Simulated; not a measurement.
# ZrK2C2O6, r2SCAN: a self-consistent calculation at fixed positions

Program: an electronic-structure code (development build), plane waves with its own PAW datasets. The cell is a known structure type with other elements put in, then strained and with its atoms displaced. It was generated, and needn't be a real material.

## Input

Lengths are in Å, energies in eV and positions fractional. Keys for the starting density, mixing and convergence are left out.

```yaml
crystal:
  lattice:
    - [2.730134, 4.744005, -0.024582]
    - [-2.708434, 4.731477, -0.035706]
    - [0.005062, -3.196966, 5.99517]
  atoms:
    - { symbol: Zr, position: [0.977433, 0.997778, 0.003087] }
    - { symbol: K, position: [0.234459, 0.208056, 0.636969] }
    - { symbol: K, position: [0.775166, 0.790895, 0.368071] }
    - { symbol: C, position: [0.40034, 0.406372, 0.208355] }
    - { symbol: C, position: [0.584977, 0.607682, 0.773109] }
    - { symbol: O, position: [0.272921, 0.24339, 0.201109] }
    - { symbol: O, position: [0.716071, 0.276235, 0.222793] }
    - { symbol: O, position: [0.230101, 0.675193, 0.208986] }
    - { symbol: O, position: [0.285355, 0.763745, 0.80992] }
    - { symbol: O, position: [0.731706, 0.762551, 0.800875] }
    - { symbol: O, position: [0.736653, 0.28142, 0.770116] }
kpoints:
  mp_grid: { grid: [4, 4, 3], shift: [0.0, 0.5, 0.0] }
magnetization:
  spin_polarized: false
scf:
  occupations: { method: fermi_dirac, width: 0.0521 }
  lower_state_search: "off"
hamiltonian:
  pseudopotentials: { kind: paw }
  xc: r2scan
basis:
  ecutwfc: 500
```

## Result

- Free energy: -11197.1882 eV per cell, -1017.9262 eV per atom (its zero depends on the PAW datasets)
- Energy extrapolated to zero smearing: -11197.1796 eV per cell
- Valence electrons: 74
- k-points at the start of the run: 24
- Spin: not polarised

Electrons near each atom are the smooth valence density's integral over a sphere (radii in Å: Zr 1.40, K 1.40, C 1.06, O 0.95). The spheres may overlap, only waves up to 11 Å⁻¹ are summed, and the values aren't ionic charges.

| Atom | Electrons |
|---|---|
| Zr 1 | 10.26 |
| K 2 | 7.84 |
| K 3 | 7.84 |
| C 4 | 5.17 |
| C 5 | 4.53 |
| O 6 | 5.88 |
| O 7 | 5.80 |
| O 8 | 6.00 |
| O 9 | 5.76 |
| O 10 | 5.94 |
| O 11 | 5.71 |

Long-wave Fourier components of the smooth valence density, as its integral over the cell times exp(-iG·r), in electrons:

| h k l | d, Å | Re | Im |
|---|---|---|---|
| 0 0 1 | 5.975 | 9.62 | 0.01 |
| 1 1 -1 | 4.595 | 3.06 | 1.26 |
| 1 0 0 | 4.567 | 1.62 | 1.00 |
| 0 1 0 | 4.542 | 3.85 | -0.13 |
| 1 0 -1 | 4.185 | 8.65 | 0.72 |
| 0 1 -1 | 4.185 | 8.55 | -1.20 |
| 1 1 0 | 4.166 | 7.33 | 2.82 |
| 1 1 -2 | 3.276 | -2.31 | -0.18 |
| 1 0 1 | 3.247 | 0.42 | -2.21 |
| 0 1 1 | 3.230 | -0.50 | 3.73 |
| 0 0 2 | 2.987 | -21.9 | -0.17 |
| 0 1 -2 | 2.866 | 27.1 | 0.29 |
| 1 0 -2 | 2.860 | 24.8 | 0.00 |
| 1 1 1 | 2.841 | 23.5 | 1.29 |

This state isn't known to be the ground state.
